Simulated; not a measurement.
# O6Si2Mg, a composed functional: a self-consistent calculation at fixed positions

Program: an electronic-structure code (development build), plane waves with its own PAW datasets. The cell is a crystal's, with a point defect. It was generated, and needn't be a real material.

## Input

Lengths are in Å, energies in eV and positions fractional. Keys for the starting density, mixing and convergence are left out.

```yaml
crystal:
  lattice:
    - [2.565145, -0.016829, -0.000101]
    - [1.310096, -4.139332, 0.032848]
    - [0.000251, 0.049905, -6.284195]
  atoms:
    - { symbol: O, position: [0.090187, 0.841501, 0.742442] }
    - { symbol: O, position: [0.945108, 0.133146, 0.241908] }
    - { symbol: Si, position: [0.002071, 0.993004, 0.008258] }
    - { symbol: Si, position: [0.981859, 0.006117, 0.49902] }
    - { symbol: O, position: [0.367127, 0.279773, 0.553801] }
    - { symbol: O, position: [0.646458, 0.729092, 0.062376] }
    - { symbol: O, position: [0.632415, 0.729965, 0.441002] }
    - { symbol: O, position: [0.365301, 0.265085, 0.939079] }
    - { symbol: Mg, position: [0.772158, 0.509834, 0.756102] }
kpoints:
  mp_grid: { grid: [7, 4, 3], shift: [0.5, 0.0, 0.0] }
magnetization:
  spin_polarized: false
scf:
  occupations: { method: fermi_dirac }
  lower_state_search: "off"
hamiltonian:
  pseudopotentials: { kind: paw }
  xc: { exchange: rpw86, correlation: vwn5 }
basis:
  ecutwfc: 420
```

## Result

- Free energy: -6755.4836 eV per cell, -750.6093 eV per atom (its zero depends on the PAW datasets)
- Energy extrapolated to zero smearing: -6755.3705 eV per cell
- Valence electrons: 54
- k-points at the start of the run: 43
- Spin: not polarised

Electrons near each atom are the smooth valence density's integral over a sphere (radii in Å: O 0.95, Si 1.40, Mg 1.40). The spheres may overlap, only waves up to 11 Å⁻¹ are summed, and the values aren't ionic charges.

| Atom | Electrons |
|---|---|
| O 1 | 6.13 |
| O 2 | 5.95 |
| Si 3 | 7.87 |
| Si 4 | 7.54 |
| O 5 | 6.02 |
| O 6 | 5.92 |
| O 7 | 5.86 |
| O 8 | 5.99 |
| Mg 9 | 10.87 |

Long-wave Fourier components of the smooth valence density, as its integral over the cell times exp(-iG·r), in electrons:

| h k l | d, Å | Re | Im |
|---|---|---|---|
| 0 0 1 | 6.284 | 0.23 | 8.50 |
| 0 1 0 | 4.130 | -0.91 | 1.06 |
| 0 1 -1 | 3.477 | 1.37 | 7.91 |
| 0 1 1 | 3.426 | -1.04 | -8.37 |
| 0 0 2 | 3.142 | -0.71 | -0.32 |
| 0 1 -2 | 2.520 | 0.87 | -0.23 |
| 0 1 2 | 2.482 | 1.67 | -1.87 |
| 1 1 0 | 2.459 | -3.69 | -6.13 |
| 1 0 0 | 2.441 | -1.40 | 5.73 |
| 1 1 -1 | 2.293 | 0.65 | 0.50 |
| 1 1 1 | 2.286 | -1.57 | -1.53 |
| 1 0 1 | 2.279 | 1.42 | 1.04 |
| 1 0 -1 | 2.271 | -0.65 | 0.09 |
| 0 0 3 | 2.095 | -1.30 | -6.17 |

This state isn't known to be the ground state.
